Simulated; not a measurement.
# Ti4S12Ba4, LDA: a self-consistent calculation at fixed positions

Program: an electronic-structure code (development build), plane waves with its own PAW datasets. The cell is disordered. It was generated, and needn't be a real material.

## Input

Lengths are in Å, energies in eV and positions fractional. Keys for the starting density, mixing and convergence are left out.

```yaml
crystal:
  lattice:
    - [8.090465, 0.27659, -0.213131]
    - [0.83512, 7.718324, 2.046893]
    - [-0.320115, 0.97675, 8.234118]
  atoms:
    - { symbol: Ti, position: [0.163715, 0.504358, 0.573426] }
    - { symbol: Ti, position: [0.805564, 0.546688, 0.334592] }
    - { symbol: Ti, position: [0.461124, 0.163749, 0.086218] }
    - { symbol: Ti, position: [0.83192, 0.215988, 0.045365] }
    - { symbol: S, position: [0.307492, 0.493812, 0.073528] }
    - { symbol: S, position: [0.119664, 0.828256, 0.617898] }
    - { symbol: S, position: [0.59137, 0.567218, 0.82433] }
    - { symbol: S, position: [0.949684, 0.51678, 0.824013] }
    - { symbol: S, position: [0.483097, 0.342543, 0.73551] }
    - { symbol: S, position: [0.704239, 0.253508, 0.586403] }
    - { symbol: S, position: [0.501908, 0.299041, 0.345274] }
    - { symbol: S, position: [0.413537, 0.892019, 0.6242] }
    - { symbol: S, position: [0.013389, 0.598061, 0.072687] }
    - { symbol: S, position: [0.96404, 0.257674, 0.736973] }
    - { symbol: S, position: [0.102732, 0.843362, 0.308234] }
    - { symbol: S, position: [0.421794, 0.6191, 0.377725] }
    - { symbol: Ba, position: [0.693507, 0.889021, 0.912894] }
    - { symbol: Ba, position: [0.221967, 0.911845, 0.942413] }
    - { symbol: Ba, position: [0.138207, 0.213111, 0.354913] }
    - { symbol: Ba, position: [0.748719, 0.924782, 0.44845] }
kpoints:
  mp_grid: { grid: [3, 3, 3], shift: [0.5, 0.0, 0.0] }
magnetization:
  spin_polarized: false
scf:
  occupations: { method: fermi_dirac }
  lower_state_search: "off"
hamiltonian:
  pseudopotentials: { kind: paw }
  xc: lda
basis:
  ecutwfc: 420
```

## Result

- Free energy: -43356.4050 eV per cell, -2167.8203 eV per atom (its zero depends on the PAW datasets)
- Energy extrapolated to zero smearing: -43355.9786 eV per cell
- Valence electrons: 160
- k-points at the start of the run: 14
- Spin: not polarised

Electrons near each atom are the smooth valence density's integral over a sphere (radii in Å: Ti 1.40, S 1.32, Ba 1.40). The spheres may overlap, only waves up to 11 Å⁻¹ are summed, and the values aren't ionic charges.

| Atom | Electrons |
|---|---|
| Ti 1 | 10.53 |
| Ti 2 | 10.46 |
| Ti 3 | 10.57 |
| Ti 4 | 10.51 |
| S 5 | 5.17 |
| S 6 | 5.21 |
| S 7 | 5.05 |
| S 8 | 5.14 |
| S 9 | 5.15 |
| S 10 | 5.28 |
| S 11 | 5.19 |
| S 12 | 5.16 |
| S 13 | 5.25 |
| S 14 | 5.27 |
| S 15 | 5.15 |
| S 16 | 5.04 |
| Ba 17 | 7.40 |
| Ba 18 | 7.41 |
| Ba 19 | 7.43 |
| Ba 20 | 7.40 |

Long-wave Fourier components of the smooth valence density, as the integral over the cell of the density times exp(-iG·r), in electrons:

| h k l | d, Å | Re | Im |
|---|---|---|---|
| 1 0 0 | 7.974 | 3.88 | 2.03 |
| 0 0 1 | 7.682 | -1.23 | -2.83 |
| 0 1 0 | 7.383 | -9.90 | -9.47 |
| 0 1 1 | 6.726 | 4.49 | -7.90 |
| 1 1 0 | 5.921 | -0.39 | 9.20 |
| 1 0 -1 | 5.886 | -6.14 | 5.84 |
| 1 1 1 | 5.264 | 4.26 | 2.94 |
| 1 0 1 | 5.236 | -3.26 | 5.10 |
| 1 -1 -1 | 5.027 | 4.13 | 2.11 |
| 1 -1 0 | 5.024 | -15.0 | -4.90 |
| 0 1 -1 | 4.542 | 14.5 | -8.85 |
| 1 1 -1 | 4.270 | -1.96 | -4.67 |
| 0 1 2 | 4.091 | -2.22 | -2.47 |
| 2 0 0 | 3.987 | -4.05 | -0.90 |

This state isn't known to be the ground state.
